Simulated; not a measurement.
# LaSi2Co2, LDA: a self-consistent calculation at fixed positions

Program: an electronic-structure code (development build), plane waves with its own PAW datasets. The cell is a slab in vacuum. It was generated, and needn't be a real material.

## Input

Lengths are in Å, energies in eV and positions fractional. Keys for the starting density, mixing and convergence are left out.

```yaml
crystal:
  lattice:
    - [3.937967, 0.0, 0.0]
    - [1.973902, -5.32413, 0.0]
    - [0.0, 0.0, 12.022888]
  atoms:
    - { symbol: La, position: [0.12796, 0.732634, 0.272277] }
    - { symbol: Si, position: [0.462171, 0.098382, 0.158079] }
    - { symbol: Si, position: [0.660383, 0.678359, 0.069432] }
    - { symbol: Co, position: [0.835104, 0.329831, 0.19346] }
    - { symbol: Co, position: [0.266135, 0.460249, 0.029299] }
kpoints:
  mp_grid: { grid: [5, 4, 1], shift: [0.5, 0.5, 0.0] }
magnetization:
  spin_polarized: false
scf:
  occupations: { method: fermi_dirac }
  lower_state_search: "off"
hamiltonian:
  pseudopotentials: { kind: paw }
  xc: lda
basis:
  ecutwfc: 420
```

## Result

- Free energy: -17416.2729 eV per cell, -3483.2546 eV per atom (its zero depends on the PAW datasets)
- Energy extrapolated to zero smearing: -17416.1681 eV per cell
- Valence electrons: 53
- k-points at the start of the run: 10
- Spin: not polarised

Electrons near each atom are the smooth valence density's integral over a sphere (radii in Å: La 1.40, Si 1.40, Co 1.39). The spheres may overlap, only waves up to 11 Å⁻¹ are summed, and the values aren't ionic charges.

| Atom | Electrons |
|---|---|
| La 1 | 8.22 |
| Si 2 | 3.39 |
| Si 3 | 3.39 |
| Co 4 | 16.65 |
| Co 5 | 16.45 |

Long-wave Fourier components of the smooth valence density, as its integral over the cell times exp(-iG·r), in electrons:

| h k l | d, Å | Re | Im |
|---|---|---|---|
| 0 0 1 | 12.023 | 26.3 | -33.4 |
| 0 0 2 | 6.011 | -4.70 | -18.7 |
| 0 1 0 | 5.324 | -22.0 | -8.95 |
| 0 1 1 | 4.868 | -23.0 | 1.28 |
| 0 1 -1 | 4.868 | -10.1 | -16.8 |
| 0 0 3 | 4.008 | 0.55 | 2.81 |
| 0 1 2 | 3.986 | -18.7 | 10.6 |
| 0 1 -2 | 3.986 | 2.39 | -6.47 |
| 1 1 0 | 3.695 | 6.05 | 4.96 |
| 1 0 0 | 3.692 | 6.89 | -4.53 |
| 1 1 1 | 3.532 | -6.12 | -0.07 |
| 1 1 -1 | 3.532 | 3.27 | 15.5 |
| 1 0 1 | 3.530 | 4.24 | -15.8 |
| 1 0 -1 | 3.530 | -5.99 | 0.40 |

This state isn't known to be the ground state.
